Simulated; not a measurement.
# La3Mg3Ga3, r2SCAN: a self-consistent calculation at fixed positions

Program: an electronic-structure code (development build), plane waves with its own PAW datasets. The cell is a known structure type with other elements put in, then strained and with its atoms displaced. It was generated, and needn't be a real material.

## Input

Lengths are in Å, energies in eV and positions fractional. Keys for the starting density, mixing and convergence are left out.

```yaml
crystal:
  lattice:
    - [7.407134, 0.048341, 0.118554]
    - [-3.661702, 6.359855, -0.026489]
    - [0.072507, 0.023155, 4.535641]
  atoms:
    - { symbol: La, position: [0.443351, 0.990498, 0.016127] }
    - { symbol: La, position: [0.573203, 0.59206, 0.994279] }
    - { symbol: La, position: [0.021347, 0.436807, 0.019795] }
    - { symbol: Mg, position: [0.737865, 0.968926, 0.462599] }
    - { symbol: Mg, position: [0.256357, 0.231007, 0.459578] }
    - { symbol: Mg, position: [0.041463, 0.776845, 0.539823] }
    - { symbol: Ga, position: [0.020243, 0.990213, 0.972658] }
    - { symbol: Ga, position: [0.678429, 0.328213, 0.516807] }
    - { symbol: Ga, position: [0.35141, 0.658119, 0.465326] }
kpoints:
  mp_grid: { grid: [3, 3, 4], shift: [0.5, 0.0, 0.5] }
magnetization:
  spin_polarized: false
scf:
  occupations: { method: fermi_dirac }
  lower_state_search: "off"
hamiltonian:
  pseudopotentials: { kind: paw }
  xc: r2scan
basis:
  ecutwfc: 500
```

## Result

- Free energy: -35947.8558 eV per cell, -3994.2062 eV per atom (its zero depends on the PAW datasets)
- Energy extrapolated to zero smearing: -35947.8064 eV per cell
- Valence electrons: 102
- k-points at the start of the run: 18
- Spin: not polarised

Electrons near each atom are the smooth valence density's integral over a sphere (radii in Å: La 1.40, Mg 1.40, Ga 1.40). The spheres may overlap, only waves up to 11 Å⁻¹ are summed, and the values aren't ionic charges.

| Atom | Electrons |
|---|---|
| La 1 | 8.29 |
| La 2 | 8.28 |
| La 3 | 8.23 |
| Mg 4 | 9.02 |
| Mg 5 | 8.95 |
| Mg 6 | 9.02 |
| Ga 7 | 12.08 |
| Ga 8 | 12.06 |
| Ga 9 | 12.31 |

Long-wave Fourier components of the smooth valence density, as its integral over the cell times exp(-iG·r), in electrons:

| h k l | d, Å | Re | Im |
|---|---|---|---|
| 1 0 0 | 6.441 | -0.04 | -3.04 |
| 0 1 0 | 6.383 | 4.70 | 3.79 |
| 1 -1 0 | 6.369 | 2.61 | 0.66 |
| 0 0 1 | 4.534 | -14.9 | -2.64 |
| 1 0 1 | 3.766 | 6.72 | 3.70 |
| 1 -1 1 | 3.733 | 14.2 | 0.83 |
| 0 1 1 | 3.714 | 5.45 | 1.68 |
| 1 1 0 | 3.710 | 16.6 | 3.91 |
| 2 -1 0 | 3.702 | 12.5 | -13.9 |
| 0 1 -1 | 3.679 | 7.66 | 0.32 |
| 1 -2 0 | 3.669 | 20.6 | -0.95 |
| 1 -1 -1 | 3.655 | 0.42 | -0.88 |
| 1 0 -1 | 3.651 | 11.8 | -4.99 |
| 2 0 0 | 3.220 | 2.59 | -6.66 |

This state isn't known to be the ground state.
